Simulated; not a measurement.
# La4Sb4Au4, PBE: a self-consistent calculation at fixed positions

Program: an electronic-structure code (development build), plane waves with its own PAW datasets. The cell is strained, with displaced atoms. It was generated, and needn't be a real material.

## Input

Lengths are in Å, energies in eV and positions fractional. Keys for the starting density, mixing and convergence are left out.

```yaml
crystal:
  lattice:
    - [2.420452, 4.131786, 0.074121]
    - [-2.453381, 4.150791, 0.053549]
    - [0.07465, 0.267476, 16.896873]
  atoms:
    - { symbol: La, position: [0.978237, 0.031214, 0.003518] }
    - { symbol: La, position: [0.995347, 0.007751, 0.493892] }
    - { symbol: Sb, position: [0.342842, 0.344764, 0.119948] }
    - { symbol: Sb, position: [0.66116, 0.657487, 0.618682] }
    - { symbol: Sb, position: [0.383027, 0.299558, 0.382282] }
    - { symbol: Sb, position: [0.689532, 0.655889, 0.885141] }
    - { symbol: Au, position: [0.3388, 0.338542, 0.649735] }
    - { symbol: Au, position: [0.689181, 0.657172, 0.167149] }
    - { symbol: Au, position: [0.319712, 0.354161, 0.84171] }
    - { symbol: Au, position: [0.684091, 0.650416, 0.337695] }
    - { symbol: La, position: [0.98269, 0.019245, 0.242729] }
    - { symbol: La, position: [0.998467, 0.053429, 0.741125] }
kpoints:
  mp_grid: { grid: [4, 4, 1], shift: [0.0, 0.5, 0.5] }
magnetization:
  spin_polarized: false
scf:
  occupations: { method: fermi_dirac }
  lower_state_search: "off"
hamiltonian:
  pseudopotentials: { kind: paw }
  xc: pbe
basis:
  ecutwfc: 420
```

## Result

- Free energy: -103546.4836 eV per cell, -8628.8736 eV per atom (its zero depends on the PAW datasets)
- Energy extrapolated to zero smearing: -103546.4275 eV per cell
- Valence electrons: 180
- k-points at the start of the run: 8
- Spin: not polarised

Electrons near each atom are the smooth valence density's integral over a sphere (radii in Å: La 1.40, Sb 1.40, Au 1.40). The spheres may overlap, only waves up to 11 Å⁻¹ are summed, and the values aren't ionic charges.

| Atom | Electrons |
|---|---|
| La 1 | 8.11 |
| La 2 | 8.11 |
| Sb 3 | 13.17 |
| Sb 4 | 13.18 |
| Sb 5 | 13.16 |
| Sb 6 | 13.13 |
| Au 7 | 17.88 |
| Au 8 | 17.90 |
| Au 9 | 17.83 |
| Au 10 | 17.86 |
| La 11 | 8.23 |
| La 12 | 8.18 |

Long-wave Fourier components of the smooth valence density, as its integral over the cell times exp(-iG·r), in electrons:

| h k l | d, Å | Re | Im |
|---|---|---|---|
| 0 0 1 | 16.890 | -1.32 | -2.29 |
| 0 0 2 | 8.445 | -24.7 | -1.85 |
| 0 0 3 | 5.630 | -0.11 | 5.73 |
| 0 0 4 | 4.223 | -56.8 | 3.26 |
| 0 1 0 | 4.215 | -31.3 | -5.67 |
| 1 0 0 | 4.185 | -25.3 | 6.14 |
| 1 1 0 | 4.140 | -24.6 | 0.10 |
| 0 1 1 | 4.098 | 13.6 | -0.54 |
| 1 0 1 | 4.085 | 24.5 | 0.99 |
| 0 1 -1 | 4.082 | -18.0 | 3.02 |
| 1 1 1 | 4.050 | -15.1 | 1.01 |
| 1 0 -1 | 4.040 | -16.0 | -0.88 |
| 1 1 -1 | 3.992 | 12.7 | -0.25 |
| 1 0 2 | 3.785 | 5.20 | -2.68 |

This state isn't known to be the ground state.
